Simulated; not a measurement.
# In8Ni2La2, PBE: a self-consistent calculation at fixed positions

Program: an electronic-structure code (development build), plane waves with its own PAW datasets. The cell is a slab in vacuum. It was generated, and needn't be a real material.

## Input

Lengths are in Å, energies in eV and positions fractional. Keys for the starting density, mixing and convergence are left out.

```yaml
crystal:
  lattice:
    - [8.942956, 0.0, 0.0]
    - [1.169411, -4.462387, 0.0]
    - [0.0, 0.0, 18.214899]
  atoms:
    - { symbol: In, position: [6.7e-05, 0.531413, 0.075476] }
    - { symbol: In, position: [0.987382, 0.442129, 0.259198] }
    - { symbol: Ni, position: [0.442392, 0.816656, 0.366225] }
    - { symbol: Ni, position: [0.548591, 0.232842, 0.1734] }
    - { symbol: In, position: [0.388492, 0.295754, 0.034504] }
    - { symbol: In, position: [0.592317, 0.739974, 0.253222] }
    - { symbol: In, position: [0.615373, 0.651462, 0.072514] }
    - { symbol: In, position: [0.385946, 0.275792, 0.256311] }
    - { symbol: La, position: [0.757209, 0.109399, 0.359716] }
    - { symbol: La, position: [0.216236, 0.908782, 0.166671] }
    - { symbol: In, position: [0.150581, 0.906453, 0.38048] }
    - { symbol: In, position: [0.830562, 0.112594, 0.163778] }
kpoints:
  mp_grid: { grid: [2, 4, 1], shift: [0.5, 0.0, 0.0] }
magnetization:
  spin_polarized: false
scf:
  occupations: { method: fermi_dirac }
  lower_state_search: "off"
hamiltonian:
  pseudopotentials: { kind: paw }
  xc: pbe
basis:
  ecutwfc: 420
```

## Result

- Free energy: -68959.4863 eV per cell, -5746.6239 eV per atom (its zero depends on the PAW datasets)
- Energy extrapolated to zero smearing: -68959.3284 eV per cell
- Valence electrons: 162
- k-points at the start of the run: 4
- Spin: not polarised

Electrons near each atom are the smooth valence density's integral over a sphere (radii in Å: In 1.40, Ni 1.38, La 1.40). The spheres may overlap, only waves up to 11 Å⁻¹ are summed, and the values aren't ionic charges.

| Atom | Electrons |
|---|---|
| In 1 | 11.36 |
| In 2 | 11.44 |
| Ni 3 | 17.37 |
| Ni 4 | 18.01 |
| In 5 | 11.34 |
| In 6 | 11.64 |
| In 7 | 11.35 |
| In 8 | 11.89 |
| La 9 | 8.14 |
| La 10 | 8.21 |
| In 11 | 11.37 |
| In 12 | 11.52 |

Long-wave Fourier components of the smooth valence density, as its integral over the cell times exp(-iG·r), in electrons:

| h k l | d, Å | Re | Im |
|---|---|---|---|
| 0 0 1 | 18.215 | 26.0 | -119 |
| 0 0 2 | 9.107 | -34.2 | -16.1 |
| 1 0 0 | 8.651 | -30.8 | -0.25 |
| 1 0 1 | 7.814 | -1.49 | 30.7 |
| 1 0 -1 | 7.814 | -7.72 | -14.0 |
| 1 0 2 | 6.272 | 23.8 | -7.35 |
| 1 0 -2 | 6.272 | -7.52 | -6.30 |
| 0 0 3 | 6.072 | 8.67 | -16.1 |
| 1 0 3 | 4.970 | -9.11 | -16.9 |
| 1 0 -3 | 4.970 | -1.76 | -12.0 |
| 0 0 4 | 4.554 | -15.8 | -7.23 |
| 0 1 0 | 4.462 | 4.77 | -5.70 |
| 1 1 0 | 4.452 | -4.04 | -3.38 |
| 0 1 1 | 4.334 | -27.6 | -27.5 |

This state isn't known to be the ground state.
